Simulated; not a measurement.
# Ge2NdIr3, PBE: a self-consistent calculation at fixed positions

Program: an electronic-structure code (development build), plane waves with its own PAW datasets. The cell is a known structure type with other elements put in, then strained and with its atoms displaced. It was generated, and needn't be a real material.

## Input

Lengths are in Å, energies in eV and positions fractional. Keys for the starting density, mixing and convergence are left out.

```yaml
crystal:
  lattice:
    - [3.006272, 5.2163, -0.069716]
    - [2.926616, -5.170259, -0.167246]
    - [0.157631, -0.031986, -3.452955]
  atoms:
    - { symbol: Ge, position: [0.345524, 0.693669, 0.037791] }
    - { symbol: Ge, position: [0.673111, 0.363245, 0.974366] }
    - { symbol: Nd, position: [0.020844, 0.978144, 0.006679] }
    - { symbol: Ir, position: [0.511432, 0.013312, 0.53472] }
    - { symbol: Ir, position: [0.043221, 0.540749, 0.521624] }
    - { symbol: Ir, position: [0.502542, 0.477343, 0.479024] }
kpoints:
  mp_grid: { grid: [4, 4, 5], shift: [0.5, 0.0, 0.0] }
magnetization:
  spin_polarized: false
scf:
  occupations: { method: fermi_dirac }
  lower_state_search: "off"
hamiltonian:
  pseudopotentials: { kind: paw }
  xc: pbe
basis:
  ecutwfc: 420
```

## Result

- Free energy: -51726.3655 eV per cell, -8621.0609 eV per atom (its zero depends on the PAW datasets)
- Energy extrapolated to zero smearing: -51726.0179 eV per cell
- Valence electrons: 93
- k-points at the start of the run: 40
- Spin: not polarised

Electrons near each atom are the smooth valence density's integral over a sphere (radii in Å: Ge 1.40, Nd 1.40, Ir 1.40). The spheres may overlap, only waves up to 11 Å⁻¹ are summed, and the values aren't ionic charges.

| Atom | Electrons |
|---|---|
| Ge 1 | 13.98 |
| Ge 2 | 13.89 |
| Nd 3 | 11.50 |
| Ir 4 | 16.24 |
| Ir 5 | 16.24 |
| Ir 6 | 16.22 |

Long-wave Fourier components of the smooth valence density, as its integral over the cell times exp(-iG·r), in electrons:

| h k l | d, Å | Re | Im |
|---|---|---|---|
| 1 -1 0 | 5.192 | -15.6 | -6.37 |
| 1 0 0 | 5.177 | -16.6 | -3.21 |
| 0 1 0 | 5.103 | -15.2 | 4.00 |
| 0 0 1 | 3.443 | -5.28 | 1.39 |
| 2 -1 0 | 3.009 | 15.7 | 2.70 |
| 0 1 1 | 2.972 | 9.49 | 3.87 |
| 1 -2 0 | 2.966 | 14.4 | 7.52 |
| 1 1 0 | 2.958 | 16.4 | 3.30 |
| 1 0 1 | 2.957 | 3.56 | 2.38 |
| 1 -1 -1 | 2.896 | 3.74 | 2.85 |
| 1 -1 1 | 2.844 | 9.44 | -5.45 |
| 1 0 -1 | 2.785 | 8.77 | 0.86 |
| 0 1 -1 | 2.750 | 2.63 | 0.47 |
| 2 -2 0 | 2.596 | 20.2 | -7.84 |

This state isn't known to be the ground state.
